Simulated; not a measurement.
# Lu2Si2Al, LDA with spin-orbit coupling: a self-consistent calculation at fixed positions

Program: an electronic-structure code (development build), plane waves with its own PAW datasets. The cell is strained, with displaced atoms. It was generated, and needn't be a real material.

## Input

Lengths are in Å, energies in eV and positions fractional. Keys for the starting density, mixing and convergence are left out.

```yaml
crystal:
  lattice:
    - [-0.021044, -0.001594, 3.991869]
    - [4.135909, -2.838005, 1.97493]
    - [4.155425, 2.835733, -2.019195]
  atoms:
    - { symbol: Lu, position: [0.514804, 0.703365, 0.718888] }
    - { symbol: Lu, position: [0.497708, 0.291677, 0.291814] }
    - { symbol: Si, position: [0.815394, 0.710178, 0.313198] }
    - { symbol: Si, position: [0.226023, 0.284842, 0.705805] }
    - { symbol: Al, position: [0.997412, 0.00532, 0.004419] }
kpoints:
  mp_grid: { grid: [6, 4, 4], shift: [0.0, 0.5, 0.5] }
magnetization:
  noncollinear: true
  spin_orbit: true
scf:
  occupations: { method: fermi_dirac, width: 0.0461 }
hamiltonian:
  pseudopotentials: { kind: paw_fr }
  xc: lda
basis:
  ecutwfc: 420
```

## Result

- Free energy: -30752.5865 eV per cell, -6150.5173 eV per atom (its zero depends on the PAW datasets)
- Energy extrapolated to zero smearing: -30752.5794 eV per cell
- Valence electrons: 61
- k-points at the start of the run: 48
- Spin: spinor wavefunctions, with every site's spin moment under 0.01 μB

Electrons near each atom are the smooth valence density's integral over a sphere (radii in Å: Lu 1.40, Si 1.40, Al 1.40). The spheres may overlap, only waves up to 11 Å⁻¹ are summed, and the values aren't ionic charges.

| Atom | Electrons |
|---|---|
| Lu 1 | 23.02 |
| Lu 2 | 23.02 |
| Si 3 | 3.59 |
| Si 4 | 3.61 |
| Al 5 | 2.20 |

Long-wave Fourier components of the smooth valence density, as its integral over the cell times exp(-iG·r), in electrons:

| h k l | d, Å | Re | Im |
|---|---|---|---|
| 0 1 0 | 4.683 | -11.1 | -0.25 |
| 0 0 1 | 4.680 | -9.58 | 0.37 |
| 0 1 1 | 4.146 | -29.7 | 0.37 |
| 1 0 -1 | 3.612 | 8.15 | 0.24 |
| 1 1 0 | 3.582 | 5.99 | 0.18 |
| 1 1 -1 | 3.266 | -34.5 | -0.39 |
| 1 0 0 | 3.263 | -34.5 | 1.33 |
| 0 1 -1 | 2.836 | 31.9 | 1.50 |
| 1 0 -2 | 2.576 | 27.8 | 0.76 |
| 1 -1 -1 | 2.575 | 26.7 | -0.57 |
| 1 2 0 | 2.555 | 27.5 | -0.25 |
| 1 1 1 | 2.553 | 28.3 | -1.68 |
| 0 2 1 | 2.485 | 21.3 | -0.06 |
| 0 1 2 | 2.484 | 19.9 | -1.01 |

This state isn't known to be the ground state.
